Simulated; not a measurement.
# S, PBE: a self-consistent calculation at fixed positions

Program: an electronic-structure code (development build), plane waves with its own PAW datasets. The system is an isolated atom, molecule or cluster in a periodic box.

## Input

Lengths are in Å, energies in eV and positions fractional. Keys for the starting density, mixing and convergence are left out.

```yaml
crystal:
  lattice:
    - [5.260175, 0.0, 0.0]
    - [0.0, 8.029779, 0.0]
    - [0.0, 0.0, 8.440055]
  atoms:
    - { symbol: S, position: [0.394221, 0.041297, 0.978187] }
kpoints:
  mp_grid: { grid: [1, 1, 1], shift: [0.0, 0.0, 0.0] }
magnetization:
  spin_polarized: false
scf:
  occupations: { method: fermi_dirac }
  lower_state_search: "off"
hamiltonian:
  pseudopotentials: { kind: paw }
  xc: pbe
basis:
  ecutwfc: 420
```

## Result

- Free energy: -898.2701 eV per cell, -898.2701 eV per atom (its zero depends on the PAW datasets)
- Energy extrapolated to zero smearing: -898.0799 eV per cell
- Valence electrons: 6
- k-points at the start of the run: 1
- Spin: not polarised

Electrons near each atom are the smooth valence density's integral over a sphere (radii in Å: S 1.32). The spheres may overlap, only waves up to 11 Å⁻¹ are summed, and the values aren't ionic charges.

| Atom | Electrons |
|---|---|
| S 1 | 4.70 |

Long-wave Fourier components of the smooth valence density, as its integral over the cell times exp(-iG·r), in electrons:

| h k l | d, Å | Re | Im |
|---|---|---|---|
| 0 0 1 | 8.440 | 5.28 | 0.73 |
| 0 1 0 | 8.030 | 5.09 | -1.35 |
| 0 1 1 | 5.817 | 4.66 | -0.57 |
| 0 1 -1 | 5.817 | 4.33 | -1.81 |
| 1 0 0 | 5.260 | -3.55 | -2.78 |
| 1 0 1 | 4.464 | -2.80 | -2.89 |
| 1 0 -1 | 4.464 | -3.48 | -2.02 |
| 1 1 0 | 4.400 | -3.65 | -1.57 |
| 1 -1 0 | 4.400 | -2.40 | -3.17 |
| 0 0 2 | 4.220 | 3.64 | 1.02 |
| 0 2 0 | 4.015 | 3.14 | -1.79 |
| 1 1 1 | 3.902 | -3.05 | -1.83 |
| 1 1 -1 | 3.902 | -3.43 | -0.94 |
| 1 -1 1 | 3.902 | -1.73 | -3.10 |

This state isn't known to be the ground state.
